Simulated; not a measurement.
# Os4P8, r2SCAN: a self-consistent calculation at fixed positions

Program: an electronic-structure code (development build), plane waves with its own PAW datasets. The cell is a slab in vacuum. It was generated, and needn't be a real material.

## Input

Lengths are in Å, energies in eV and positions fractional. Keys for the starting density, mixing and convergence are left out.

```yaml
crystal:
  lattice:
    - [5.730893, 0.0, 0.0]
    - [0.078789, -5.694183, 0.0]
    - [0.0, 0.0, 13.20176]
  atoms:
    - { symbol: Os, position: [0.987157, 0.009808, 0.321636] }
    - { symbol: Os, position: [0.506071, 0.987565, 0.105479] }
    - { symbol: Os, position: [0.00185, 0.499625, 0.107363] }
    - { symbol: Os, position: [0.494771, 0.499668, 0.31742] }
    - { symbol: P, position: [0.38675, 0.37365, 0.060783] }
    - { symbol: P, position: [0.891081, 0.608482, 0.364957] }
    - { symbol: P, position: [0.60629, 0.11263, 0.264634] }
    - { symbol: P, position: [0.113527, 0.880944, 0.155263] }
    - { symbol: P, position: [0.616065, 0.614218, 0.158557] }
    - { symbol: P, position: [0.106949, 0.387061, 0.271134] }
    - { symbol: P, position: [0.370437, 0.888935, 0.368757] }
    - { symbol: P, position: [0.876563, 0.124537, 0.062067] }
kpoints:
  mp_grid: { grid: [3, 3, 1], shift: [0.5, 0.5, 0.0] }
magnetization:
  spin_polarized: false
scf:
  occupations: { method: fermi_dirac }
  lower_state_search: "off"
hamiltonian:
  pseudopotentials: { kind: paw }
  xc: r2scan
basis:
  ecutwfc: 500
```

## Result

- Free energy: -51659.9083 eV per cell, -4304.9924 eV per atom (its zero depends on the PAW datasets)
- Energy extrapolated to zero smearing: -51659.7501 eV per cell
- Valence electrons: 104
- k-points at the start of the run: 5
- Spin: not polarised

Electrons near each atom are the smooth valence density's integral over a sphere (radii in Å: Os 1.40, P 1.39). The spheres may overlap, only waves up to 11 Å⁻¹ are summed, and the values aren't ionic charges.

| Atom | Electrons |
|---|---|
| Os 1 | 15.07 |
| Os 2 | 15.21 |
| Os 3 | 15.16 |
| Os 4 | 15.08 |
| P 5 | 4.63 |
| P 6 | 4.68 |
| P 7 | 5.01 |
| P 8 | 4.88 |
| P 9 | 5.06 |
| P 10 | 5.12 |
| P 11 | 4.60 |
| P 12 | 4.72 |

Long-wave Fourier components of the smooth valence density, as the integral over the cell of the density times exp(-iG·r), in electrons:

| h k l | d, Å | Re | Im |
|---|---|---|---|
| 0 0 1 | 13.202 | 17.8 | -75.2 |
| 0 0 2 | 6.601 | -17.8 | -9.16 |
| 1 0 0 | 5.730 | 0.18 | 0.84 |
| 0 1 0 | 5.694 | -0.16 | -0.24 |
| 1 0 1 | 5.256 | -0.05 | 0.33 |
| 1 0 -1 | 5.256 | -1.44 | 0.66 |
| 0 1 1 | 5.229 | 0.59 | -3.13 |
| 0 1 -1 | 5.229 | -0.85 | -4.00 |
| 0 0 3 | 4.401 | 16.4 | -20.1 |
| 1 0 2 | 4.327 | 0.54 | 0.39 |
| 1 0 -2 | 4.327 | -0.32 | -1.12 |
| 0 1 2 | 4.312 | 0.10 | -0.30 |
| 0 1 -2 | 4.312 | 1.77 | -0.82 |
| 1 1 0 | 4.067 | -0.23 | 0.18 |

This state isn't known to be the ground state.
